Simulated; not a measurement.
# Na4Al4H16W, r2SCAN: a self-consistent calculation at fixed positions

Program: an electronic-structure code (development build), plane waves with its own PAW datasets. The cell is a crystal's, with a point defect. It was generated, and needn't be a real material.

## Input

Lengths are in Å, energies in eV and positions fractional. Keys for the starting density, mixing and convergence are left out.

```yaml
crystal:
  lattice:
    - [-2.474401, 2.514367, 5.447788]
    - [4.982195, -0.016334, 0.022745]
    - [2.441732, 7.38895, -5.392224]
  atoms:
    - { symbol: Na, position: [0.294904, 0.11122, 0.073153] }
    - { symbol: Na, position: [0.835668, 0.146613, 0.553368] }
    - { symbol: Na, position: [0.19612, 0.864123, 0.455999] }
    - { symbol: Na, position: [0.68176, 0.863005, 0.940848] }
    - { symbol: Al, position: [0.074138, 0.622762, 0.807161] }
    - { symbol: Al, position: [0.550137, 0.613964, 0.305259] }
    - { symbol: Al, position: [0.421123, 0.370445, 0.702125] }
    - { symbol: Al, position: [0.934345, 0.38202, 0.173314] }
    - { symbol: H, position: [0.350114, 0.300594, 0.27945] }
    - { symbol: H, position: [0.859183, 0.311751, 0.780209] }
    - { symbol: H, position: [0.180398, 0.420028, 0.61921] }
    - { symbol: H, position: [0.715455, 0.445522, 0.120283] }
    - { symbol: H, position: [0.020541, 0.761719, 0.938049] }
    - { symbol: H, position: [0.518827, 0.772856, 0.430887] }
    - { symbol: H, position: [0.428986, 0.153137, 0.843621] }
    - { symbol: H, position: [0.950462, 0.180791, 0.355168] }
    - { symbol: H, position: [0.113292, 0.697825, 0.207582] }
    - { symbol: H, position: [0.654675, 0.711979, 0.727602] }
    - { symbol: H, position: [0.314985, 0.570568, 0.89068] }
    - { symbol: H, position: [0.810266, 0.597305, 0.385394] }
    - { symbol: H, position: [0.486616, 0.220179, 0.583715] }
    - { symbol: H, position: [0.000832, 0.240992, 0.076174] }
    - { symbol: H, position: [0.095568, 0.833082, 0.660382] }
    - { symbol: H, position: [0.58481, 0.865087, 0.155981] }
    - { symbol: W, position: [0.649854, 0.400608, 0.889813] }
kpoints:
  mp_grid: { grid: [3, 4, 2], shift: [0.0, 0.0, 0.0] }
magnetization:
  spin_polarized: false
scf:
  occupations: { method: fermi_dirac }
  lower_state_search: "off"
hamiltonian:
  pseudopotentials: { kind: paw }
  xc: r2scan
basis:
  ecutwfc: 500
```

## Result

- Free energy: -18762.7463 eV per cell, -750.5099 eV per atom (its zero depends on the PAW datasets)
- Energy extrapolated to zero smearing: -18762.7341 eV per cell
- Valence electrons: 78
- k-points at the start of the run: 14
- Spin: not polarised

Electrons near each atom are the smooth valence density's integral over a sphere (radii in Å: Na 1.40, Al 1.40, H 0.66, W 1.40). The spheres may overlap, only waves up to 11 Å⁻¹ are summed, and the values aren't ionic charges.

| Atom | Electrons |
|---|---|
| Na 1 | 8.31 |
| Na 2 | 8.24 |
| Na 3 | 8.24 |
| Na 4 | 8.65 |
| Al 5 | 2.53 |
| Al 6 | 2.38 |
| Al 7 | 3.57 |
| Al 8 | 2.67 |
| H 9 | 0.71 |
| H 10 | 0.69 |
| H 11 | 0.73 |
| H 12 | 0.76 |
| H 13 | 0.67 |
| H 14 | 0.69 |
| H 15 | 0.92 |
| H 16 | 0.68 |
| H 17 | 0.72 |
| H 18 | 0.68 |
| H 19 | 0.70 |
| H 20 | 0.69 |
| H 21 | 0.69 |
| H 22 | 0.75 |
| H 23 | 0.75 |
| H 24 | 0.71 |
| W 25 | 13.20 |

Long-wave Fourier components of the smooth valence density, as the integral over the cell of the density times exp(-iG·r), in electrons:

| h k l | d, Å | Re | Im |
|---|---|---|---|
| 0 0 1 | 8.977 | 9.85 | 8.30 |
| 1 0 0 | 5.887 | -5.48 | 7.96 |
| 1 0 -1 | 5.445 | -0.80 | 12.2 |
| 0 1 0 | 4.546 | 5.78 | -5.62 |
| 1 0 1 | 4.527 | -25.1 | 3.08 |
| 1 -1 -1 | 4.515 | 9.36 | -7.76 |
| 0 0 2 | 4.488 | 18.3 | 8.49 |
| 1 -1 0 | 4.369 | -0.45 | -9.95 |
| 0 1 1 | 4.361 | -2.67 | -9.23 |
| 1 0 -2 | 3.971 | 11.3 | 8.96 |
| 0 1 -1 | 3.807 | -8.47 | 2.53 |
| 1 -1 -2 | 3.765 | -8.03 | -0.89 |
| 1 -1 1 | 3.524 | 7.71 | -7.20 |
| 0 1 2 | 3.500 | 4.40 | -7.88 |

This state isn't known to be the ground state.
